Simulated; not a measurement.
# ScGe2, PBE: a self-consistent calculation at fixed positions

Program: an electronic-structure code (development build), plane waves with its own PAW datasets. The cell is a known structure type with other elements put in, then strained and with its atoms displaced. It was generated, and needn't be a real material.

## Input

Lengths are in Å, energies in eV and positions fractional. Keys for the starting density, mixing and convergence are left out.

```yaml
crystal:
  lattice:
    - [1.89587, 3.287942, 0.027379]
    - [-1.9342, 3.310072, 0.022951]
    - [0.004682, 0.030725, 4.009034]
  atoms:
    - { symbol: Sc, position: [0.975374, 0.971518, 0.973334] }
    - { symbol: Ge, position: [0.311258, 0.392902, 0.511473] }
    - { symbol: Ge, position: [0.681159, 0.614105, 0.470423] }
kpoints:
  mp_grid: { grid: [6, 5, 5], shift: [0.0, 0.5, 0.5] }
magnetization:
  spin_polarized: false
scf:
  occupations: { method: fermi_dirac }
  lower_state_search: "off"
hamiltonian:
  pseudopotentials: { kind: paw }
  xc: pbe
basis:
  ecutwfc: 420
```

## Result

- Free energy: -10723.9373 eV per cell, -3574.6458 eV per atom (its zero depends on the PAW datasets)
- Energy extrapolated to zero smearing: -10723.9131 eV per cell
- Valence electrons: 39
- k-points at the start of the run: 76
- Spin: not polarised

Electrons near each atom are the smooth valence density's integral over a sphere (radii in Å: Sc 1.40, Ge 1.40). The spheres may overlap, only waves up to 11 Å⁻¹ are summed, and the values aren't ionic charges.

| Atom | Electrons |
|---|---|
| Sc 1 | 9.59 |
| Ge 2 | 13.96 |
| Ge 3 | 13.94 |

Long-wave Fourier components of the smooth valence density, as its integral over the cell times exp(-iG·r), in electrons:

| h k l | d, Å | Re | Im |
|---|---|---|---|
| 0 0 1 | 4.009 | -14.4 | 0.06 |
| 0 1 0 | 3.329 | -9.01 | 1.60 |
| 1 1 0 | 3.299 | 0.69 | 2.26 |
| 1 0 0 | 3.296 | -1.38 | 0.86 |
| 0 1 1 | 2.568 | 20.0 | 2.39 |
| 1 1 1 | 2.566 | 7.47 | 2.80 |
| 1 0 1 | 2.558 | 14.1 | 2.46 |
| 0 1 -1 | 2.554 | 17.3 | -0.88 |
| 1 0 -1 | 2.534 | 10.2 | -0.23 |
| 1 1 -1 | 2.528 | 12.3 | 0.50 |
| 0 0 2 | 2.004 | 17.9 | 2.93 |
| 1 2 0 | 1.917 | 15.0 | 1.65 |
| 1 -1 0 | 1.915 | 16.4 | 0.49 |
| 2 1 0 | 1.897 | 17.1 | 2.15 |

This state isn't known to be the ground state.
